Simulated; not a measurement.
# Ti4B4, RPBE: a self-consistent calculation at fixed positions

Program: an electronic-structure code (development build), plane waves with its own PAW datasets. The cell is disordered. It was generated, and needn't be a real material.

## Input

Lengths are in Å, energies in eV and positions fractional. Keys for the starting density, mixing and convergence are left out.

```yaml
crystal:
  lattice:
    - [4.003129, -0.057522, 0.520089]
    - [0.758504, 4.27011, 0.382987]
    - [-1.101535, 0.648227, 4.314265]
  atoms:
    - { symbol: Ti, position: [0.014624, 0.525965, 0.605318] }
    - { symbol: Ti, position: [0.058667, 0.036161, 0.277019] }
    - { symbol: Ti, position: [0.283905, 0.915304, 0.8202] }
    - { symbol: Ti, position: [0.586465, 0.336437, 0.882189] }
    - { symbol: B, position: [0.592635, 0.321365, 0.383359] }
    - { symbol: B, position: [0.865212, 0.52781, 0.166567] }
    - { symbol: B, position: [0.586711, 0.810806, 0.241303] }
    - { symbol: B, position: [0.26068, 0.538316, 0.152966] }
kpoints:
  mp_grid: { grid: [5, 4, 4], shift: [0.5, 0.0, 0.0] }
magnetization:
  spin_polarized: false
scf:
  occupations: { method: fermi_dirac }
  lower_state_search: "off"
hamiltonian:
  pseudopotentials: { kind: paw }
  xc: rpbe
basis:
  ecutwfc: 420
```

## Result

- Free energy: -10638.4495 eV per cell, -1329.8062 eV per atom (its zero depends on the PAW datasets)
- Energy extrapolated to zero smearing: -10638.3649 eV per cell
- Valence electrons: 60
- k-points at the start of the run: 42
- Spin: not polarised

Electrons near each atom are the smooth valence density's integral over a sphere (radii in Å: Ti 1.40, B 1.15). The spheres may overlap, only waves up to 11 Å⁻¹ are summed, and the values aren't ionic charges.

| Atom | Electrons |
|---|---|
| Ti 1 | 11.94 |
| Ti 2 | 11.90 |
| Ti 3 | 11.88 |
| Ti 4 | 12.10 |
| B 5 | 3.35 |
| B 6 | 3.94 |
| B 7 | 3.33 |
| B 8 | 3.77 |

Long-wave Fourier components of the smooth valence density, as its integral over the cell times exp(-iG·r), in electrons:

| h k l | d, Å | Re | Im |
|---|---|---|---|
| 0 0 1 | 4.369 | 2.84 | 4.13 |
| 0 1 0 | 4.196 | -1.20 | -2.92 |
| 1 0 0 | 3.929 | 5.56 | -6.48 |
| 0 1 1 | 3.401 | 3.16 | -9.07 |
| 1 1 0 | 3.200 | 7.63 | -5.77 |
| 1 0 -1 | 3.181 | -14.6 | 6.77 |
| 0 1 -1 | 2.753 | 3.77 | 3.51 |
| 1 0 1 | 2.716 | -7.84 | -6.44 |
| 1 -1 0 | 2.622 | -5.40 | -12.6 |
| 1 1 1 | 2.620 | 7.18 | -3.99 |
| 1 1 -1 | 2.545 | 9.16 | 1.33 |
| 1 -1 -1 | 2.525 | -6.46 | 8.16 |
| 0 0 2 | 2.184 | -7.79 | 5.29 |
| 0 1 2 | 2.127 | -4.39 | 6.83 |

This state isn't known to be the ground state.
